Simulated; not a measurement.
# ZnLu, r2SCAN: a self-consistent calculation at fixed positions

Program: an electronic-structure code (development build), plane waves with its own PAW datasets. The cell is a known structure type with other elements put in, at an estimated volume. It was generated, and needn't be a real material.

## Input

Lengths are in Å, energies in eV and positions fractional. Keys for the starting density, mixing and convergence are left out.

```yaml
crystal:
  lattice:
    - [3.282569, 0.0, 0.0]
    - [0.0, 3.282569, 0.0]
    - [0.0, 0.0, 3.282569]
  atoms:
    - { symbol: Zn, position: [0.0, 0.0, 0.0] }
    - { symbol: Lu, position: [0.5, 0.5, 0.5] }
kpoints:
  mp_grid: { grid: [6, 6, 6], shift: [0.0, 0.0, 0.0] }
magnetization:
  spin_polarized: false
scf:
  occupations: { method: fermi_dirac }
  lower_state_search: "off"
hamiltonian:
  pseudopotentials: { kind: paw }
  xc: r2scan
basis:
  ecutwfc: 500
```

## Result

- Free energy: -18069.9133 eV per cell, -9034.9566 eV per atom (its zero depends on the PAW datasets)
- Energy extrapolated to zero smearing: -18069.8886 eV per cell
- Valence electrons: 37
- k-points at the start of the run: 20
- Spin: not polarised

Electrons near each atom are the smooth valence density's integral over a sphere (radii in Å: Zn 1.40, Lu 1.40). The spheres may overlap, only waves up to 11 Å⁻¹ are summed, and the values aren't ionic charges.

| Atom | Electrons |
|---|---|
| Zn 1 | 11.59 |
| Lu 2 | 22.99 |

Long-wave Fourier components of the smooth valence density, as its integral over the cell times exp(-iG·r), in electrons:

| h k l | d, Å | Re | Im |
|---|---|---|---|
| 0 0 1 | 3.283 | -9.15 | 0.00 |
| 0 1 0 | 3.283 | -9.15 | 0.00 |
| 1 0 0 | 3.283 | -9.15 | 0.00 |
| 0 1 1 | 2.321 | 21.5 | 0.00 |
| 0 1 -1 | 2.321 | 21.5 | 0.00 |
| 1 0 1 | 2.321 | 21.5 | 0.00 |
| 1 0 -1 | 2.321 | 21.5 | 0.00 |
| 1 1 0 | 2.321 | 21.5 | 0.00 |
| 1 -1 0 | 2.321 | 21.5 | 0.00 |
| 1 1 1 | 1.895 | -5.94 | 0.00 |
| 1 1 -1 | 1.895 | -5.94 | 0.00 |
| 1 -1 1 | 1.895 | -5.94 | 0.00 |
| 1 -1 -1 | 1.895 | -5.94 | 0.00 |
| 0 0 2 | 1.641 | 15.2 | 0.00 |

This state isn't known to be the ground state.
